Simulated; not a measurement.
# Gd2Ir4, PBE: a self-consistent calculation at fixed positions

Program: an electronic-structure code (development build), plane waves with its own PAW datasets. The cell is a known structure type with other elements put in, at an estimated volume. It was generated, and needn't be a real material.

## Input

Lengths are in Å, energies in eV and positions fractional. Keys for the starting density, mixing and convergence are left out.

```yaml
crystal:
  lattice:
    - [3.55025293, 3.55025293, 0.0]
    - [-3.55025293, 3.55025293, 0.0]
    - [1.77512647, 1.77512647, -4.32390119]
  atoms:
    - { symbol: Gd, position: [0.0, 0.0, 0.0] }
    - { symbol: Gd, position: [0.5, 0.5, 0.0] }
    - { symbol: Ir, position: [0.333, 0.0, 0.334] }
    - { symbol: Ir, position: [0.833, 0.5, 0.334] }
    - { symbol: Ir, position: [0.167, 0.5, 0.666] }
    - { symbol: Ir, position: [0.667, 0.0, 0.666] }
kpoints:
  mp_grid: { grid: [4, 4, 4], shift: [0.0, 0.5, 0.5] }
magnetization:
  spin_polarized: true
scf:
  occupations: { method: fermi_dirac }
hamiltonian:
  pseudopotentials: { kind: paw }
  xc: pbe
basis:
  ecutwfc: 420
```

## Result

- Free energy: -66405.5875 eV per cell, -11067.5979 eV per atom (its zero depends on the PAW datasets)
- Energy extrapolated to zero smearing: -66405.4496 eV per cell
- Valence electrons: 104
- k-points at the start of the run: 12
- Spin: collinear
- Total spin moment of the cell: about 13.3 μB

Electrons near each atom are the smooth valence density's integral over a sphere (radii in Å: Gd 1.40, Ir 1.40). The spheres may overlap, only waves up to 11 Å⁻¹ are summed, and the values aren't ionic charges. The spin moments are the program's own, from other spheres that don't overlap.

| Atom | Electrons | Spin moment, μB |
|---|---|---|
| Gd 1 | 16.09 | 6.89 |
| Gd 2 | 16.09 | 6.89 |
| Ir 3 | 15.93 | -0.18 |
| Ir 4 | 15.93 | -0.18 |
| Ir 5 | 15.93 | -0.18 |
| Ir 6 | 15.93 | -0.18 |

Long-wave Fourier components of the smooth valence density, as its integral over the cell times exp(-iG·r), in electrons:

| h k l | d, Å | Re | Im |
|---|---|---|---|
| 0 0 1 | 4.324 | 0.73 | 0.00 |
| 1 1 0 | 3.284 | 0.92 | 0.00 |
| 1 1 1 | 3.284 | 0.92 | 0.00 |
| 1 -1 0 | 3.284 | 0.92 | 0.00 |
| 1 -1 1 | 3.284 | 0.92 | 0.00 |
| 0 2 0 | 2.510 | 49.8 | 0.00 |
| 2 0 1 | 2.510 | 49.8 | 0.00 |
| 1 1 -1 | 2.238 | 42.8 | 0.00 |
| 1 -1 -1 | 2.238 | 42.8 | 0.00 |
| 1 1 2 | 2.238 | 42.8 | 0.00 |
| 1 -1 2 | 2.238 | 42.8 | 0.00 |
| 0 2 1 | 2.171 | 1.57 | 0.00 |
| 0 2 -1 | 2.171 | 1.57 | 0.00 |
| 2 0 0 | 2.171 | 1.57 | 0.00 |

This state isn't known to be the ground state.
